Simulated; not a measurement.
# Pr2Ir6, a composed functional: a self-consistent calculation at fixed positions

Program: an electronic-structure code (development build), plane waves with its own PAW datasets. The cell is a known structure type with other elements put in, at an estimated volume. It was generated, and needn't be a real material.

## Input

Lengths are in Å, energies in eV and positions fractional. Keys for the starting density, mixing and convergence are left out.

```yaml
crystal:
  lattice:
    - [6.088155, 0.0, 0.0]
    - [0.0, 4.726243, 0.0]
    - [0.0, 0.0, 4.823319]
  atoms:
    - { symbol: Pr, position: [0.0, 0.0, 0.655] }
    - { symbol: Pr, position: [0.5, 0.5, 0.345] }
    - { symbol: Ir, position: [0.0, 0.5, 0.345] }
    - { symbol: Ir, position: [0.5, 0.0, 0.655] }
    - { symbol: Ir, position: [0.25, 0.0, 0.155] }
    - { symbol: Ir, position: [0.75, 0.0, 0.155] }
    - { symbol: Ir, position: [0.75, 0.5, 0.845] }
    - { symbol: Ir, position: [0.25, 0.5, 0.845] }
kpoints:
  mp_grid: { grid: [3, 4, 4], shift: [0.0, 0.5, 0.5] }
magnetization:
  spin_polarized: false
scf:
  occupations: { method: fermi_dirac }
  lower_state_search: "off"
hamiltonian:
  pseudopotentials: { kind: paw }
  xc:
    exchange: { pbe: { weight: 1.0, kappa: 0.896, mu: 0.2725 } }
    correlation: pbe
basis:
  ecutwfc: 420
```

## Result

- Free energy: -86099.2112 eV per cell, -10762.4014 eV per atom (its zero depends on the PAW datasets)
- Energy extrapolated to zero smearing: -86098.9691 eV per cell
- Valence electrons: 128
- k-points at the start of the run: 8
- Spin: not polarised

Electrons near each atom are the smooth valence density's integral over a sphere (radii in Å: Pr 1.40, Ir 1.40). The spheres may overlap, only waves up to 11 Å⁻¹ are summed, and the values aren't ionic charges.

| Atom | Electrons |
|---|---|
| Pr 1 | 10.84 |
| Pr 2 | 10.84 |
| Ir 3 | 15.95 |
| Ir 4 | 15.95 |
| Ir 5 | 15.95 |
| Ir 6 | 15.95 |
| Ir 7 | 15.95 |
| Ir 8 | 15.95 |

Long-wave Fourier components of the smooth valence density, as the integral over the cell of the density times exp(-iG·r), in electrons:

| h k l | d, Å | Re | Im |
|---|---|---|---|
| 0 0 1 | 4.823 | 5.05 | 0.00 |
| 1 0 1 | 3.781 | 0.00 | -7.49 |
| 1 0 -1 | 3.781 | 0.00 | 7.49 |
| 1 1 0 | 3.733 | -9.06 | 0.00 |
| 1 -1 0 | 3.733 | -9.06 | 0.00 |
| 0 1 1 | 3.376 | 0.00 | -7.47 |
| 0 1 -1 | 3.376 | 0.00 | 7.47 |
| 2 0 0 | 3.044 | -8.70 | 0.00 |
| 1 1 1 | 2.952 | 4.91 | 0.00 |
| 1 1 -1 | 2.952 | 4.91 | 0.00 |
| 1 -1 1 | 2.952 | 4.91 | 0.00 |
| 1 -1 -1 | 2.952 | 4.91 | 0.00 |
| 2 0 1 | 2.574 | -33.1 | 0.00 |
| 2 0 -1 | 2.574 | -33.1 | 0.00 |

This state isn't known to be the ground state. Spin polarisation was switched off, and a magnetic state may lie much lower.
